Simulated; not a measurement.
# Ag5S4PCl2, BLYP: a self-consistent calculation at fixed positions

Program: an electronic-structure code (development build), plane waves with its own PAW datasets. The cell is strained, with displaced atoms. It was generated, and needn't be a real material.

## Input

Lengths are in Å, energies in eV and positions fractional. Keys for the starting density, mixing and convergence are left out.

```yaml
crystal:
  lattice:
    - [-7.52102, 0.00473, -0.01245]
    - [0.010542, -0.008069, 6.372671]
    - [0.00172, 5.639811, 3.179182]
  atoms:
    - { symbol: Ag, position: [0.512158, 0.4161, 0.010218] }
    - { symbol: Ag, position: [0.779297, 0.690511, 0.360085] }
    - { symbol: Ag, position: [0.221224, 0.068901, 0.622744] }
    - { symbol: Ag, position: [0.206098, 0.684206, 0.371279] }
    - { symbol: Ag, position: [0.779163, 0.077109, 0.606047] }
    - { symbol: S, position: [0.997038, 0.419234, 0.705969] }
    - { symbol: S, position: [0.992009, 0.102242, 0.312957] }
    - { symbol: P, position: [0.984003, 0.475995, 0.011282] }
    - { symbol: S, position: [0.239202, 0.644846, 0.002804] }
    - { symbol: S, position: [0.777413, 0.657262, 0.005079] }
    - { symbol: Cl, position: [0.518221, 0.93524, 0.352497] }
    - { symbol: Cl, position: [0.502145, 0.302809, 0.633119] }
kpoints:
  mp_grid: { grid: [3, 3, 3], shift: [0.5, 0.0, 0.5] }
magnetization:
  spin_polarized: false
scf:
  occupations: { method: cold, width: 0.0112 }
  lower_state_search: "off"
hamiltonian:
  pseudopotentials: { kind: paw }
  xc: blyp
basis:
  ecutwfc: 420
```

## Result

- Free energy: -44587.2202 eV per cell, -3715.6017 eV per atom (its zero depends on the PAW datasets)
- Energy extrapolated to zero smearing: -44587.2202 eV per cell
- Valence electrons: 138
- k-points at the start of the run: 14
- Spin: not polarised

Electrons near each atom are the smooth valence density's integral over a sphere (radii in Å: Ag 1.40, S 1.32, P 1.39, Cl 1.28). The spheres may overlap, only waves up to 11 Å⁻¹ are summed, and the values aren't ionic charges.

| Atom | Electrons |
|---|---|
| Ag 1 | 17.93 |
| Ag 2 | 18.03 |
| Ag 3 | 17.93 |
| Ag 4 | 17.94 |
| Ag 5 | 17.99 |
| S 6 | 5.36 |
| S 7 | 5.36 |
| P 8 | 5.24 |
| S 9 | 5.39 |
| S 10 | 5.68 |
| Cl 11 | 6.21 |
| Cl 12 | 6.20 |

Long-wave Fourier components of the smooth valence density, as its integral over the cell times exp(-iG·r), in electrons:

| h k l | d, Å | Re | Im |
|---|---|---|---|
| 1 0 0 | 7.521 | 0.14 | 3.18 |
| 0 0 1 | 5.644 | -28.1 | -4.68 |
| 0 1 0 | 5.555 | -3.18 | 6.39 |
| 0 1 1 | 5.543 | -1.72 | 10.8 |
| 1 0 1 | 4.517 | -13.8 | 0.09 |
| 1 0 -1 | 4.511 | -19.5 | 0.75 |
| 1 -1 0 | 4.476 | 8.22 | -10.9 |
| 1 -1 -1 | 4.467 | 9.67 | -9.85 |
| 1 1 0 | 4.461 | 9.60 | 10.3 |
| 1 1 1 | 4.457 | 11.9 | 6.84 |
| 2 0 0 | 3.760 | -27.0 | -3.95 |
| 0 1 -1 | 3.244 | -58.9 | -22.8 |
| 0 1 2 | 3.236 | -53.8 | -28.3 |
| 0 2 1 | 3.186 | 2.54 | 52.2 |

This state isn't known to be the ground state.
